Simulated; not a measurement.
# Fe4O8KBa, PBE +U: a self-consistent calculation at fixed positions

Program: an electronic-structure code (development build), plane waves with its own PAW datasets. The cell is a known structure type with other elements put in, at an estimated volume. It was generated, and needn't be a real material.

## Input

Lengths are in Å, energies in eV and positions fractional. Keys for the starting density, mixing and convergence are left out.

```yaml
crystal:
  lattice:
    - [2.79276106, 4.83719896, 0.0]
    - [-2.79276106, 4.83719896, 0.0]
    - [0.0, 0.0, 8.2890534]
  atoms:
    - { symbol: Fe, position: [0.3333, 0.3334, 0.2293], spin: 4.0 }
    - { symbol: Fe, position: [0.3333, 0.3334, 0.7707], spin: -4.0 }
    - { symbol: Fe, position: [0.6667, 0.6666, 0.7707], spin: 4.0 }
    - { symbol: Fe, position: [0.6667, 0.6666, 0.2293], spin: -4.0 }
    - { symbol: O, position: [0.347, 0.653, 0.296], spin: 0.0 }
    - { symbol: O, position: [0.0, 0.347, 0.296], spin: 0.0 }
    - { symbol: O, position: [0.653, 0.0, 0.296], spin: 0.0 }
    - { symbol: O, position: [0.0, 0.653, 0.704], spin: 0.0 }
    - { symbol: O, position: [0.653, 0.347, 0.704], spin: 0.0 }
    - { symbol: O, position: [0.347, 0.0, 0.704], spin: 0.0 }
    - { symbol: O, position: [0.3333, 0.3334, 0.0], spin: 0.0 }
    - { symbol: O, position: [0.6667, 0.6666, 0.0], spin: 0.0 }
    - { symbol: K, position: [0.0, 0.0, 0.5], spin: 0.0 }
    - { symbol: Ba, position: [0.0, 0.0, 0.0], spin: 0.0 }
kpoints:
  mp_grid: { grid: [4, 4, 2], shift: [0.0, 0.0, 0.0] }
magnetization:
  spin_polarized: true
scf:
  occupations: { method: fermi_dirac, width: 0.0269 }
hamiltonian:
  pseudopotentials: { kind: paw }
  xc: pbe
  hubbard:
    projectors: all-electron-ortho-atomic
    sites: [{ species: Fe, l: d, u_eff: 3.26 }]
basis:
  ecutwfc: 420
```

## Result

- Free energy: -29943.6250 eV per cell, -2138.8304 eV per atom (its zero depends on the PAW datasets)
- Energy extrapolated to zero smearing: -29943.6069 eV per cell
- Valence electrons: 131
- k-points at the start of the run: 20
- Spin: collinear
- Total spin moment of the cell: about 0.0 μB

Electrons near each atom are the smooth valence density's integral over a sphere (radii in Å: Fe 1.40, O 0.95, K 1.40, Ba 1.40). The spheres may overlap, only waves up to 11 Å⁻¹ are summed, and the values aren't ionic charges. The spin moments are the program's own, from other spheres that don't overlap.

| Atom | Electrons | Spin moment, μB |
|---|---|---|
| Fe 1 | 16.03 | 3.50 |
| Fe 2 | 16.03 | -3.50 |
| Fe 3 | 16.03 | 3.50 |
| Fe 4 | 16.03 | -3.50 |
| O 5 | 5.63 | 0.00 |
| O 6 | 5.63 | 0.00 |
| O 7 | 5.63 | 0.00 |
| O 8 | 5.63 | 0.00 |
| O 9 | 5.63 | 0.00 |
| O 10 | 5.63 | 0.00 |
| O 11 | 5.64 | 0.00 |
| O 12 | 5.64 | 0.00 |
| K 13 | 7.93 | 0.00 |
| Ba 14 | 7.28 | 0.00 |

Long-wave Fourier components of the smooth valence density, as its integral over the cell times exp(-iG·r), in electrons:

| h k l | d, Å | Re | Im |
|---|---|---|---|
| 0 0 1 | 8.289 | 9.61 | 0.00 |
| 0 1 0 | 4.837 | -21.0 | 0.00 |
| 1 0 0 | 4.837 | -21.0 | 0.00 |
| 1 1 0 | 4.837 | -21.0 | 0.00 |
| 0 1 1 | 4.178 | -9.31 | 0.00 |
| 0 1 -1 | 4.178 | -9.31 | 0.00 |
| 1 0 1 | 4.178 | -9.30 | 0.00 |
| 1 0 -1 | 4.178 | -9.30 | 0.00 |
| 1 1 1 | 4.178 | -9.30 | 0.00 |
| 1 1 -1 | 4.178 | -9.30 | 0.00 |
| 0 0 2 | 4.144 | -53.8 | 0.00 |
| 0 1 2 | 3.147 | 27.6 | 0.00 |
| 0 1 -2 | 3.147 | 27.6 | 0.00 |
| 1 0 2 | 3.147 | 27.6 | 0.00 |

This state isn't known to be the ground state.
